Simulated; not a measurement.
# Cs4P5Sb, r2SCAN: a self-consistent calculation at fixed positions

Program: an electronic-structure code (development build), plane waves with its own PAW datasets. The cell is a crystal's, with a point defect. It was generated, and needn't be a real material.

## Input

Lengths are in Å, energies in eV and positions fractional. Keys for the starting density, mixing and convergence are left out.

```yaml
crystal:
  lattice:
    - [-5.146242, 0.003332, 4.869903]
    - [5.132108, 0.003556, 4.854969]
    - [-0.006899, 7.745931, 4.867909]
  atoms:
    - { symbol: Cs, position: [0.715026, 0.236878, 0.514916] }
    - { symbol: Cs, position: [0.258909, 0.743479, 0.501748] }
    - { symbol: P, position: [0.130786, 0.124988, 0.139872] }
    - { symbol: Sb, position: [0.290746, 0.264646, 0.863667] }
    - { symbol: P, position: [0.878726, 0.870542, 0.8598] }
    - { symbol: P, position: [0.751044, 0.769867, 0.109447] }
    - { symbol: P, position: [0.820223, 0.861068, 0.29219] }
    - { symbol: P, position: [0.130866, 0.125971, 0.7312] }
    - { symbol: Cs, position: [0.709505, 0.295741, 0.991133] }
    - { symbol: Cs, position: [0.278976, 0.705874, 0.017488] }
kpoints:
  mp_grid: { grid: [3, 3, 3], shift: [0.0, 0.5, 0.0] }
magnetization:
  spin_polarized: false
scf:
  occupations: { method: fermi_dirac }
  lower_state_search: "off"
hamiltonian:
  pseudopotentials: { kind: paw }
  xc: r2scan
basis:
  ecutwfc: 500
```

## Result

- Free energy: -33042.1651 eV per cell, -3304.2165 eV per atom (its zero depends on the PAW datasets)
- Energy extrapolated to zero smearing: -33042.1608 eV per cell
- Valence electrons: 76
- k-points at the start of the run: 14
- Spin: not polarised

Electrons near each atom are the smooth valence density's integral over a sphere (radii in Å: Cs 1.40, P 1.39, Sb 1.40). The spheres may overlap, only waves up to 11 Å⁻¹ are summed, and the values aren't ionic charges.

| Atom | Electrons |
|---|---|
| Cs 1 | 6.68 |
| Cs 2 | 6.68 |
| P 3 | 4.77 |
| Sb 4 | 13.57 |
| P 5 | 5.03 |
| P 6 | 4.96 |
| P 7 | 4.46 |
| P 8 | 4.77 |
| Cs 9 | 6.70 |
| Cs 10 | 6.70 |

Long-wave Fourier components of the smooth valence density, as its integral over the cell times exp(-iG·r), in electrons:

| h k l | d, Å | Re | Im |
|---|---|---|---|
| 0 0 1 | 7.742 | 16.3 | 8.00 |
| 1 0 1 | 6.437 | 12.3 | -7.22 |
| 1 0 0 | 6.432 | 2.17 | -8.46 |
| 0 1 1 | 6.422 | 13.6 | -6.75 |
| 0 1 0 | 6.417 | 7.02 | -8.79 |
| 1 -1 0 | 5.139 | 7.84 | -1.76 |
| 1 1 1 | 4.862 | -11.5 | -3.35 |
| 1 -1 -1 | 4.282 | 10.4 | -7.81 |
| 1 -1 1 | 4.282 | 16.3 | 4.92 |
| 1 0 2 | 4.172 | -0.29 | -0.49 |
| 1 0 -1 | 4.168 | -11.0 | -3.81 |
| 0 1 2 | 4.168 | 1.87 | 1.41 |
| 0 1 -1 | 4.163 | -14.0 | -4.52 |
| 1 1 2 | 4.120 | 9.75 | -7.64 |

This state isn't known to be the ground state.
